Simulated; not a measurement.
# Cr4Tb2Ge2Ni, a composed functional: a self-consistent calculation at fixed positions

Program: an electronic-structure code (development build), plane waves with its own PAW datasets. The cell is a known structure type with other elements put in, then strained and with its atoms displaced. It was generated, and needn't be a real material.

## Input

Lengths are in Å, energies in eV and positions fractional. Keys for the starting density, mixing and convergence are left out.

```yaml
crystal:
  lattice:
    - [-0.005777, 4.030888, -0.003044]
    - [4.026236, -0.005777, -0.001815]
    - [2.014475, 2.019676, -9.424863]
  atoms:
    - { symbol: Cr, position: [0.035698, 0.581226, 0.876754] }
    - { symbol: Cr, position: [0.572266, 0.022091, 0.878998] }
    - { symbol: Cr, position: [0.919215, 0.448957, 0.11573] }
    - { symbol: Cr, position: [0.487635, 0.947601, 0.122131] }
    - { symbol: Tb, position: [0.204413, 0.177011, 0.608855] }
    - { symbol: Tb, position: [0.897539, 0.846701, 0.362278] }
    - { symbol: Ge, position: [0.36647, 0.335171, 0.321112] }
    - { symbol: Ge, position: [0.711331, 0.672318, 0.675148] }
    - { symbol: Ni, position: [0.995827, 0.004025, 0.009166] }
kpoints:
  mp_grid: { grid: [5, 5, 2], shift: [0.0, 0.5, 0.5] }
magnetization:
  spin_polarized: false
scf:
  occupations: { method: fermi_dirac, width: 0.0515 }
  lower_state_search: "off"
hamiltonian:
  pseudopotentials: { kind: paw }
  xc: { exchange: { rpw86: 0.11, rpbe: 0.89 }, correlation: lda }
basis:
  ecutwfc: 420
```

## Result

- Free energy: -48252.7285 eV per cell, -5361.4143 eV per atom (its zero depends on the PAW datasets)
- Energy extrapolated to zero smearing: -48252.6110 eV per cell
- Valence electrons: 140
- k-points at the start of the run: 25
- Spin: not polarised

Electrons near each atom are the smooth valence density's integral over a sphere (radii in Å: Cr 1.40, Tb 1.40, Ge 1.40, Ni 1.38). The spheres may overlap, only waves up to 11 Å⁻¹ are summed, and the values aren't ionic charges.

| Atom | Electrons |
|---|---|
| Cr 1 | 13.60 |
| Cr 2 | 13.52 |
| Cr 3 | 13.73 |
| Cr 4 | 13.76 |
| Tb 5 | 17.02 |
| Tb 6 | 17.07 |
| Ge 7 | 13.31 |
| Ge 8 | 13.22 |
| Ni 9 | 18.62 |

Long-wave Fourier components of the smooth valence density, as its integral over the cell times exp(-iG·r), in electrons:

| h k l | d, Å | Re | Im |
|---|---|---|---|
| 0 0 1 | 9.422 | 19.0 | -3.07 |
| 0 0 2 | 4.711 | 4.65 | -1.97 |
| 1 0 1 | 3.943 | 8.14 | 8.57 |
| 1 0 0 | 3.941 | 19.7 | 4.82 |
| 0 1 1 | 3.938 | 7.36 | 2.23 |
| 0 1 0 | 3.937 | 19.7 | 2.77 |
| 1 0 2 | 3.395 | 16.4 | -0.10 |
| 0 1 2 | 3.391 | 9.42 | -3.40 |
| 1 0 -1 | 3.390 | 10.2 | 8.95 |
| 0 1 -1 | 3.388 | 14.0 | 5.85 |
| 0 0 3 | 3.141 | 24.5 | 1.99 |
| 1 -1 0 | 2.853 | 18.3 | -8.09 |
| 1 1 1 | 2.845 | 15.8 | -11.4 |
| 1 0 3 | 2.755 | 31.4 | -4.58 |

This state isn't known to be the ground state.
